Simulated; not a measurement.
# Bi2Eu2Ag2, PBE: a self-consistent calculation at fixed positions

Program: an electronic-structure code (development build), plane waves with its own PAW datasets. The cell is a known structure type with other elements put in, then strained and with its atoms displaced. It was generated, and needn't be a real material.

## Input

Lengths are in Å, energies in eV and positions fractional. Keys for the starting density, mixing and convergence are left out.

```yaml
crystal:
  lattice:
    - [2.420462, 4.265479, -0.006952]
    - [-2.48306, 4.30162, -0.00572]
    - [-0.002146, -0.012745, 8.572703]
  atoms:
    - { symbol: Bi, position: [0.314268, 0.326607, 0.25402] }
    - { symbol: Bi, position: [0.679775, 0.673567, 0.755475] }
    - { symbol: Eu, position: [0.007841, 0.00604, 0.001241] }
    - { symbol: Eu, position: [0.99764, 0.00362, 0.515757] }
    - { symbol: Ag, position: [0.330009, 0.324647, 0.771996] }
    - { symbol: Ag, position: [0.662611, 0.684418, 0.256301] }
kpoints:
  mp_grid: { grid: [4, 4, 2], shift: [0.0, 0.0, 0.0] }
magnetization:
  spin_polarized: false
scf:
  occupations: { method: fermi_dirac }
  lower_state_search: "off"
hamiltonian:
  pseudopotentials: { kind: paw }
  xc: pbe
basis:
  ecutwfc: 420
```

## Result

- Free energy: -57496.6421 eV per cell, -9582.7737 eV per atom (its zero depends on the PAW datasets)
- Energy extrapolated to zero smearing: -57495.7078 eV per cell
- Valence electrons: 102
- k-points at the start of the run: 20
- Spin: not polarised

Electrons near each atom are the smooth valence density's integral over a sphere (radii in Å: Bi 1.40, Eu 1.40, Ag 1.40). The spheres may overlap, only waves up to 11 Å⁻¹ are summed, and the values aren't ionic charges.

| Atom | Electrons |
|---|---|
| Bi 1 | 12.95 |
| Bi 2 | 12.96 |
| Eu 3 | 14.67 |
| Eu 4 | 14.66 |
| Ag 5 | 18.08 |
| Ag 6 | 18.07 |

Long-wave Fourier components of the smooth valence density, as its integral over the cell times exp(-iG·r), in electrons:

| h k l | d, Å | Re | Im |
|---|---|---|---|
| 0 0 1 | 8.573 | 1.97 | 1.25 |
| 0 0 2 | 4.286 | -27.0 | 4.07 |
| 1 1 0 | 4.283 | -6.15 | -1.33 |
| 0 1 0 | 4.283 | 1.62 | -0.37 |
| 1 0 0 | 4.229 | 0.39 | -0.94 |
| 1 1 -1 | 3.836 | 7.55 | -0.80 |
| 0 1 -1 | 3.833 | -9.42 | -2.37 |
| 0 1 1 | 3.830 | 8.10 | -1.61 |
| 1 1 1 | 3.827 | -9.22 | 2.30 |
| 1 0 -1 | 3.795 | -7.73 | -3.83 |
| 1 0 1 | 3.789 | 6.40 | -1.09 |
| 1 1 -2 | 3.034 | 45.2 | 4.72 |
| 0 1 -2 | 3.031 | 35.2 | 3.18 |
| 0 1 2 | 3.028 | 39.1 | -5.75 |

This state isn't known to be the ground state.
